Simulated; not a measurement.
# U2Se2Sb2, PBE +U: a self-consistent calculation at fixed positions

Program: an electronic-structure code (development build), plane waves with its own PAW datasets. The cell matches entry 9008343 of the Crystallography Open Database, at 1.043 times its volume per atom.

## Input

Lengths are in Å, energies in eV and positions fractional. Keys for the starting density, mixing and convergence are left out.

```yaml
crystal:
  lattice:
    - [4.232162, 0.0, 0.0]
    - [0.0, 4.232162, 0.0]
    - [0.0, 0.0, 8.804074]
  atoms:
    - { symbol: U, position: [0.0, 0.0, 0.0] }
    - { symbol: U, position: [0.5, 0.5, 0.0] }
    - { symbol: Se, position: [0.5, 0.0, 0.6315] }
    - { symbol: Se, position: [0.0, 0.5, 0.3685] }
    - { symbol: Sb, position: [0.5, 0.0, 0.2885] }
    - { symbol: Sb, position: [0.0, 0.5, 0.7115] }
kpoints:
  mp_grid: { grid: [4, 4, 2], shift: [0.0, 0.0, 0.0] }
magnetization:
  spin_polarized: false
scf:
  occupations: { method: fermi_dirac, width: 0.0391 }
hamiltonian:
  pseudopotentials: { kind: paw }
  xc: pbe
  hubbard:
    projectors: all-electron-ortho-atomic
    sites: [{ species: U, l: f, u: 6.29, j: 0.44 }]
basis:
  ecutwfc: 420
```

## Result

- Free energy: -52077.5822 eV per cell, -8679.5970 eV per atom (its zero depends on the PAW datasets)
- Energy extrapolated to zero smearing: -52077.5656 eV per cell
- Valence electrons: 90
- k-points at the start of the run: 20 (the crystal's symmetry wasn't imposed)
- Spin: not polarised

Electrons near each atom are the smooth valence density's integral over a sphere (radii in Å: U 1.40, Se 1.40, Sb 1.40). The spheres may overlap, only waves up to 11 Å⁻¹ are summed, and the values aren't ionic charges.

| Atom | Electrons |
|---|---|
| U 1 | 11.08 |
| U 2 | 11.08 |
| Se 3 | 14.81 |
| Se 4 | 14.81 |
| Sb 5 | 13.02 |
| Sb 6 | 13.02 |

Eigenvalues of the Hubbard occupation matrices (for one spin):

- U 1 5f: 0.02 0.03 0.03 0.04 0.07 0.08 0.96
- U 2 5f: 0.02 0.03 0.03 0.04 0.07 0.08 0.96

Long-wave Fourier components of the smooth valence density, as the integral over the cell of the density times exp(-iG·r), in electrons:

| h k l | d, Å | Re | Im |
|---|---|---|---|
| 0 0 1 | 8.804 | -2.51 | 0.00 |
| 0 0 2 | 4.402 | -4.63 | 0.00 |
| 0 1 1 | 3.814 | 0.00 | -2.17 |
| 0 1 -1 | 3.814 | 0.00 | 2.14 |
| 1 0 1 | 3.814 | 0.00 | 2.15 |
| 1 0 -1 | 3.814 | 0.00 | -2.15 |
| 0 1 2 | 3.051 | 0.00 | -13.6 |
| 0 1 -2 | 3.051 | 0.00 | 13.6 |
| 1 0 2 | 3.051 | 0.00 | 13.6 |
| 1 0 -2 | 3.051 | 0.00 | -13.6 |
| 1 1 0 | 2.993 | -28.9 | 0.00 |
| 1 -1 0 | 2.993 | -28.9 | 0.00 |
| 0 0 3 | 2.935 | 39.0 | 0.00 |
| 1 1 1 | 2.833 | 27.7 | 0.00 |

This state isn't known to be the ground state.
